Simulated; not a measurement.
# Br6Mg2, PBE: a self-consistent calculation at fixed positions

Program: an electronic-structure code (development build), plane waves with its own PAW datasets. The cell is a known structure type with other elements put in, then strained and with its atoms displaced. It was generated, and needn't be a real material.

## Input

Lengths are in Å, energies in eV and positions fractional. Keys for the starting density, mixing and convergence are left out.

```yaml
crystal:
  lattice:
    - [6.447047, 0.114712, -0.022434]
    - [-3.12418, 5.523062, 0.075205]
    - [-0.02045, 0.067355, 6.158761]
  atoms:
    - { symbol: Br, position: [0.31652, 0.037106, 0.25904] }
    - { symbol: Br, position: [0.3263, 0.316655, 0.756255] }
    - { symbol: Br, position: [0.999491, 0.300317, 0.238609] }
    - { symbol: Br, position: [0.695962, 0.05159, 0.763365] }
    - { symbol: Br, position: [0.694898, 0.685765, 0.246325] }
    - { symbol: Br, position: [0.998006, 0.6857, 0.759269] }
    - { symbol: Mg, position: [0.96629, 0.014694, 0.976328] }
    - { symbol: Mg, position: [0.009227, 0.997731, 0.496384] }
kpoints:
  mp_grid: { grid: [3, 3, 3], shift: [0.5, 0.0, 0.5] }
magnetization:
  spin_polarized: false
scf:
  occupations: { method: fermi_dirac, width: 0.0524 }
  lower_state_search: "off"
hamiltonian:
  pseudopotentials: { kind: paw }
  xc: pbe
basis:
  ecutwfc: 420
```

## Result

- Free energy: -20552.6626 eV per cell, -2569.0828 eV per atom (its zero depends on the PAW datasets)
- Energy extrapolated to zero smearing: -20552.6189 eV per cell
- Valence electrons: 62
- k-points at the start of the run: 14
- Spin: not polarised

Electrons near each atom are the smooth valence density's integral over a sphere (radii in Å: Br 1.40, Mg 1.40). The spheres may overlap, only waves up to 11 Å⁻¹ are summed, and the values aren't ionic charges.

| Atom | Electrons |
|---|---|
| Br 1 | 6.03 |
| Br 2 | 6.02 |
| Br 3 | 6.09 |
| Br 4 | 6.10 |
| Br 5 | 6.04 |
| Br 6 | 6.05 |
| Mg 7 | 9.44 |
| Mg 8 | 9.28 |

Long-wave Fourier components of the smooth valence density, as its integral over the cell times exp(-iG·r), in electrons:

| h k l | d, Å | Re | Im |
|---|---|---|---|
| 0 0 1 | 6.157 | 1.15 | 1.12 |
| 1 0 0 | 5.668 | 19.7 | 1.86 |
| 0 1 0 | 5.577 | 19.6 | -3.75 |
| 1 -1 0 | 5.495 | 19.6 | 0.45 |
| 0 1 1 | 4.181 | 0.06 | -0.56 |
| 1 0 1 | 4.181 | -0.21 | 3.45 |
| 1 0 -1 | 4.160 | 0.60 | 1.91 |
| 1 -1 -1 | 4.136 | -0.61 | 4.82 |
| 0 1 -1 | 4.088 | -0.64 | -1.50 |
| 1 -1 1 | 4.065 | -0.43 | 2.31 |
| 1 1 0 | 3.271 | 5.83 | 1.46 |
| 2 -1 0 | 3.222 | 4.43 | 2.14 |
| 1 -2 0 | 3.172 | 4.20 | 1.34 |
| 0 0 2 | 3.079 | -3.69 | 3.32 |

This state isn't known to be the ground state.
